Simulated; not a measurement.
# KCsAg2Br4, a composed functional: a self-consistent calculation at fixed positions

Program: an electronic-structure code (development build), plane waves with its own PAW datasets. The cell is a crystal's, with a point defect. It was generated, and needn't be a real material.

## Input

Lengths are in Å, energies in eV and positions fractional. Keys for the starting density, mixing and convergence are left out.

```yaml
crystal:
  lattice:
    - [-0.022137, 4.4823, 0.04225]
    - [10.169293, -2.289276, 0.040886]
    - [-0.037074, -0.054916, -6.306869]
  atoms:
    - { symbol: K, position: [0.586994, 0.160018, 0.749657] }
    - { symbol: Cs, position: [0.422648, 0.84471, 0.244958] }
    - { symbol: Ag, position: [0.206475, 0.405906, 0.265093] }
    - { symbol: Ag, position: [0.814199, 0.596007, 0.773896] }
    - { symbol: Br, position: [0.941483, 0.850688, 0.767436] }
    - { symbol: Br, position: [0.075594, 0.149611, 0.237305] }
    - { symbol: Br, position: [0.206722, 0.44386, 0.785659] }
    - { symbol: Br, position: [0.788773, 0.555279, 0.251266] }
kpoints:
  mp_grid: { grid: [3, 1, 2], shift: [0, 0, 0] }
magnetization:
  spin_polarized: false
scf:
  occupations: { method: fermi_dirac }
hamiltonian:
  pseudopotentials: { kind: paw }
  xc:
    exchange: pbe
    correlation: pbe
    exx: [{ coeff: 0.158, omega: 0.996 }, { coeff: 0.13 }]
basis:
  ecutwfc: 420
```

## Result

The hybrid ran on the mesh above. Its free energy and density were then corrected to a 4×2×3 mesh, by adding the change that a PBE run showed between the two meshes.

- Free energy: -33541.8891 eV per cell, -4192.7361 eV per atom (its zero depends on the PAW datasets)
- Valence electrons: 84
- k-points at the start of the run: 4
- Spin: not polarised

Electrons near each atom are the smooth valence density's integral over a sphere (radii in Å: K 1.40, Cs 1.40, Ag 1.40, Br 1.40). The spheres may overlap, only waves up to 11 Å⁻¹ are summed, and the values aren't ionic charges.

| Atom | Electrons |
|---|---|
| K 1 | 7.76 |
| Cs 2 | 6.68 |
| Ag 3 | 17.93 |
| Ag 4 | 17.94 |
| Br 5 | 6.10 |
| Br 6 | 6.09 |
| Br 7 | 6.09 |
| Br 8 | 6.10 |

Long-wave Fourier components of the smooth valence density, as its integral over the cell times exp(-iG·r), in electrons:

| h k l | d, Å | Re | Im |
|---|---|---|---|
| 0 1 0 | 10.157 | -25.8 | -0.26 |
| 0 0 1 | 6.306 | 3.50 | 0.47 |
| 0 1 -1 | 5.387 | 11.5 | 1.43 |
| 0 1 1 | 5.329 | -13.6 | 2.84 |
| 0 2 0 | 5.079 | 11.6 | -0.91 |
| 1 -1 0 | 4.386 | 6.67 | -1.34 |
| 1 0 0 | 4.367 | 11.2 | -0.13 |
| 0 2 -1 | 3.979 | -22.9 | -1.10 |
| 0 2 1 | 3.932 | 24.1 | -3.83 |
| 1 -2 0 | 3.754 | -25.5 | -0.54 |
| 1 1 0 | 3.720 | -26.6 | 3.14 |
| 1 -1 -1 | 3.626 | -27.3 | 1.02 |
| 1 0 -1 | 3.625 | 28.5 | 1.73 |
| 1 -1 1 | 3.575 | 28.3 | -6.03 |

This state isn't known to be the ground state.
